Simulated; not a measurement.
# Mn4Sn4O11, a composed functional +U: a self-consistent calculation at fixed positions

Program: an electronic-structure code (development build), plane waves with its own PAW datasets. The cell is a crystal's, with a point defect. It was generated, and needn't be a real material.

## Input

Lengths are in Å, energies in eV and positions fractional. Keys for the starting density, mixing and convergence are left out.

```yaml
crystal:
  lattice:
    - [2.531131, -4.787992, -0.021522]
    - [5.743136, 3.006245, -4.479026]
    - [3.241204, 1.728009, 4.501635]
  atoms:
    - { symbol: Mn, position: [0.03178, 0.357538, 0.721331], spin: 4.5 }
    - { symbol: Mn, position: [0.488934, 0.85725, 0.203029], spin: -4.5 }
    - { symbol: Mn, position: [0.542417, 0.123826, 0.808577], spin: 4.5 }
    - { symbol: Mn, position: [0.029943, 0.649282, 0.335333], spin: -4.5 }
    - { symbol: Sn, position: [0.002881, 0.160099, 0.291893] }
    - { symbol: Sn, position: [0.510639, 0.620502, 0.824053] }
    - { symbol: Sn, position: [0.500709, 0.305778, 0.174278] }
    - { symbol: Sn, position: [0.004911, 0.85901, 0.711291] }
    - { symbol: O, position: [0.305791, 0.26196, 0.498331] }
    - { symbol: O, position: [0.782639, 0.760205, 0.958175] }
    - { symbol: O, position: [0.300014, 0.878476, 0.854939] }
    - { symbol: O, position: [0.870838, 0.110439, 0.661238] }
    - { symbol: O, position: [0.362247, 0.610707, 0.159032] }
    - { symbol: O, position: [0.205718, 0.25916, 0.012623] }
    - { symbol: O, position: [0.682014, 0.73299, 0.490534] }
    - { symbol: O, position: [0.643121, 0.071735, 0.145392] }
    - { symbol: O, position: [0.172377, 0.616696, 0.65381] }
    - { symbol: O, position: [0.630171, 0.41391, 0.849067] }
    - { symbol: O, position: [0.142223, 0.887602, 0.373349] }
kpoints:
  mp_grid: { grid: [4, 3, 3], shift: [0.5, 0.0, 0.5] }
magnetization:
  spin_polarized: true
scf:
  occupations: { method: fermi_dirac }
hamiltonian:
  pseudopotentials: { kind: paw }
  xc: { exchange: r2scan, correlation: pbe }
  hubbard:
    projectors: all-electron-ortho-atomic
    sites: [{ species: Mn, l: d, u_eff: 6.31 }]
basis:
  ecutwfc: 500
```

## Result

- Free energy: -46019.3812 eV per cell, -2422.0727 eV per atom (its zero depends on the PAW datasets)
- Energy extrapolated to zero smearing: -46019.3808 eV per cell
- Valence electrons: 182
- k-points at the start of the run: 18
- Spin: collinear
- Total spin moment of the cell: about 0.0 μB

Electrons near each atom are the smooth valence density's integral over a sphere (radii in Å: Mn 1.40, Sn 1.40, O 0.95). The spheres may overlap, only waves up to 11 Å⁻¹ are summed, and the values aren't ionic charges. The spin moments are the program's own, from other spheres that don't overlap.

| Atom | Electrons | Spin moment, μB |
|---|---|---|
| Mn 1 | 14.03 | 4.17 |
| Mn 2 | 14.43 | -3.99 |
| Mn 3 | 14.14 | 4.11 |
| Mn 4 | 14.22 | -4.10 |
| Sn 5 | 12.22 | -0.01 |
| Sn 6 | 13.03 | 0.00 |
| Sn 7 | 12.67 | 0.00 |
| Sn 8 | 12.92 | 0.00 |
| O 9 | 5.69 | 0.01 |
| O 10 | 5.79 | -0.02 |
| O 11 | 5.86 | -0.01 |
| O 12 | 5.79 | 0.01 |
| O 13 | 5.73 | 0.01 |
| O 14 | 5.88 | 0.02 |
| O 15 | 5.67 | -0.01 |
| O 16 | 5.87 | 0.02 |
| O 17 | 5.82 | -0.02 |
| O 18 | 5.94 | 0.01 |
| O 19 | 5.76 | -0.02 |

Long-wave Fourier components of the smooth valence density, as its integral over the cell times exp(-iG·r), in electrons:

| h k l | d, Å | Re | Im |
|---|---|---|---|
| 0 1 0 | 7.854 | 6.41 | 3.78 |
| 0 0 1 | 5.791 | 6.96 | 7.16 |
| 1 0 0 | 5.416 | -4.35 | -8.59 |
| 0 1 1 | 4.849 | 5.65 | -13.1 |
| 0 1 -1 | 4.493 | -3.87 | 0.29 |
| 1 1 0 | 4.471 | -1.20 | 9.14 |
| 1 -1 0 | 4.446 | -2.73 | 5.88 |
| 1 0 -1 | 3.967 | -28.6 | -0.52 |
| 1 0 1 | 3.944 | -41.6 | 12.2 |
| 0 2 0 | 3.927 | -32.9 | -6.23 |
| 1 -1 -1 | 3.615 | -2.31 | -1.05 |
| 1 1 1 | 3.611 | 1.12 | 0.18 |
| 1 1 -1 | 3.472 | -0.34 | -7.31 |
| 1 -1 1 | 3.445 | 0.12 | 3.52 |

This state isn't known to be the ground state.
